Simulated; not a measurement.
# ScF6As, a composed functional: a self-consistent calculation at fixed positions

Program: an electronic-structure code (development build), plane waves with its own PAW datasets. The cell is a crystal's, with a point defect. It was generated, and needn't be a real material.

## Input

Lengths are in Å, energies in eV and positions fractional. Keys for the starting density, mixing and convergence are left out.

```yaml
crystal:
  lattice:
    - [3.449244, 2.079452, 2.282805]
    - [-3.509227, 1.979803, 2.46087]
    - [-0.116289, -3.987955, 2.309454]
  atoms:
    - { symbol: Sc, position: [0.502112, 0.487296, 0.498222] }
    - { symbol: F, position: [0.997112, 0.005705, 0.985928] }
    - { symbol: F, position: [0.26134, 0.205551, 0.935689] }
    - { symbol: F, position: [0.933884, 0.258568, 0.232178] }
    - { symbol: As, position: [0.213201, 0.921535, 0.254886] }
    - { symbol: F, position: [0.741897, 0.780094, 0.088568] }
    - { symbol: F, position: [0.089984, 0.716562, 0.786427] }
    - { symbol: F, position: [0.787166, 0.083567, 0.747425] }
kpoints:
  mp_grid: { grid: [4, 4, 4], shift: [0.5, 0.0, 0.0] }
magnetization:
  spin_polarized: false
scf:
  occupations: { method: cold, width: 0.0208 }
  lower_state_search: "off"
hamiltonian:
  pseudopotentials: { kind: paw }
  xc: { exchange: { b88: 0.17, rpbe: 0.83 }, correlation: lda }
total_charge: 1
basis:
  ecutwfc: 420
```

## Result

- Free energy: -11965.6702 eV per cell, -1495.7088 eV per atom (its zero depends on the PAW datasets)
- Energy extrapolated to zero smearing: -11965.6700 eV per cell
- Valence electrons: 67
- k-points at the start of the run: 32
- Spin: not polarised

Electrons near each atom are the smooth valence density's integral over a sphere (radii in Å: Sc 1.40, F 0.96, As 1.40). The spheres may overlap, only waves up to 11 Å⁻¹ are summed, and the values aren't ionic charges.

| Atom | Electrons |
|---|---|
| Sc 1 | 8.89 |
| F 2 | 7.30 |
| F 3 | 6.72 |
| F 4 | 6.69 |
| As 5 | 14.99 |
| F 6 | 6.66 |
| F 7 | 6.68 |
| F 8 | 6.75 |

Long-wave Fourier components of the smooth valence density, as its integral over the cell times exp(-iG·r), in electrons:

| h k l | d, Å | Re | Im |
|---|---|---|---|
| 0 1 0 | 4.669 | 15.4 | 1.69 |
| 1 0 0 | 4.535 | 12.6 | -6.15 |
| 0 0 1 | 4.526 | 10.8 | -6.22 |
| 1 0 -1 | 3.518 | 18.8 | 0.48 |
| 1 -1 0 | 3.475 | 11.9 | -4.59 |
| 0 1 -1 | 3.430 | 12.0 | 5.23 |
| 0 1 1 | 3.096 | 14.7 | -3.66 |
| 1 1 0 | 3.069 | 14.9 | -3.49 |
| 1 0 1 | 2.961 | 7.35 | -1.39 |
| 1 -1 -1 | 2.832 | 11.5 | 0.78 |
| 1 1 -1 | 2.788 | 10.2 | 1.50 |
| 1 -1 1 | 2.686 | 2.70 | -0.75 |
| 1 1 1 | 2.348 | -25.8 | -1.50 |
| 0 2 0 | 2.334 | -0.93 | 1.16 |

This state isn't known to be the ground state.
